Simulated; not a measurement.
# Sc2Pd4O8, PBE: a self-consistent calculation at fixed positions

Program: an electronic-structure code (development build), plane waves with its own PAW datasets. The cell is a known structure type with other elements put in, at an estimated volume. It was generated, and needn't be a real material.

## Input

Lengths are in Å, energies in eV and positions fractional. Keys for the starting density, mixing and convergence are left out.

```yaml
crystal:
  lattice:
    - [0.0, 4.258611, 4.258611]
    - [4.258611, 0.0, 4.258611]
    - [4.258611, 4.258611, 0.0]
  atoms:
    - { symbol: Sc, position: [0.375, 0.375, 0.375] }
    - { symbol: Sc, position: [0.625, 0.625, 0.625] }
    - { symbol: Pd, position: [0.0, 0.0, 0.0] }
    - { symbol: Pd, position: [0.5, 0.0, 0.0] }
    - { symbol: Pd, position: [0.0, 0.0, 0.5] }
    - { symbol: Pd, position: [0.0, 0.5, 0.0] }
    - { symbol: O, position: [0.22968, 0.22968, 0.22968] }
    - { symbol: O, position: [0.18904, 0.77032, 0.77032] }
    - { symbol: O, position: [0.22968, 0.22968, 0.81096] }
    - { symbol: O, position: [0.77032, 0.18904, 0.77032] }
    - { symbol: O, position: [0.81096, 0.22968, 0.22968] }
    - { symbol: O, position: [0.77032, 0.77032, 0.77032] }
    - { symbol: O, position: [0.22968, 0.81096, 0.22968] }
    - { symbol: O, position: [0.77032, 0.77032, 0.18904] }
kpoints:
  mp_grid: { grid: [4, 4, 4], shift: [0.0, 0.0, 0.0] }
magnetization:
  spin_polarized: false
scf:
  occupations: { method: fermi_dirac }
  lower_state_search: "off"
hamiltonian:
  pseudopotentials: { kind: paw }
  xc: pbe
basis:
  ecutwfc: 420
```

## Result

- Free energy: -36692.8494 eV per cell, -2620.9178 eV per atom (its zero depends on the PAW datasets)
- Energy extrapolated to zero smearing: -36692.6403 eV per cell
- Valence electrons: 142
- k-points at the start of the run: 8
- Spin: not polarised

Electrons near each atom are the smooth valence density's integral over a sphere (radii in Å: Sc 1.40, Pd 1.40, O 0.95). The spheres may overlap, only waves up to 11 Å⁻¹ are summed, and the values aren't ionic charges.

| Atom | Electrons |
|---|---|
| Sc 1 | 9.75 |
| Sc 2 | 9.75 |
| Pd 3 | 18.33 |
| Pd 4 | 18.33 |
| Pd 5 | 18.33 |
| Pd 6 | 18.33 |
| O 7 | 5.79 |
| O 8 | 5.79 |
| O 9 | 5.79 |
| O 10 | 5.79 |
| O 11 | 5.79 |
| O 12 | 5.79 |
| O 13 | 5.79 |
| O 14 | 5.79 |

Long-wave Fourier components of the smooth valence density, as its integral over the cell times exp(-iG·r), in electrons:

| h k l | d, Å | Re | Im |
|---|---|---|---|
| 0 0 1 | 4.917 | 26.0 | 0.00 |
| 0 1 0 | 4.917 | 26.0 | 0.00 |
| 1 0 0 | 4.917 | 26.0 | 0.00 |
| 1 1 1 | 4.917 | -26.0 | 0.00 |
| 0 1 -1 | 3.011 | 14.9 | 0.00 |
| 1 0 -1 | 3.011 | 14.9 | 0.00 |
| 1 1 2 | 3.011 | -14.9 | 0.00 |
| 1 2 1 | 3.011 | -14.9 | 0.00 |
| 1 -1 0 | 3.011 | 14.9 | 0.00 |
| 2 1 1 | 3.011 | -14.9 | 0.00 |
| 0 1 2 | 2.568 | 25.9 | 0.00 |
| 0 2 1 | 2.568 | 25.9 | 0.00 |
| 1 0 2 | 2.568 | 25.9 | 0.00 |
| 1 1 -1 | 2.568 | -25.9 | 0.00 |

This state isn't known to be the ground state.
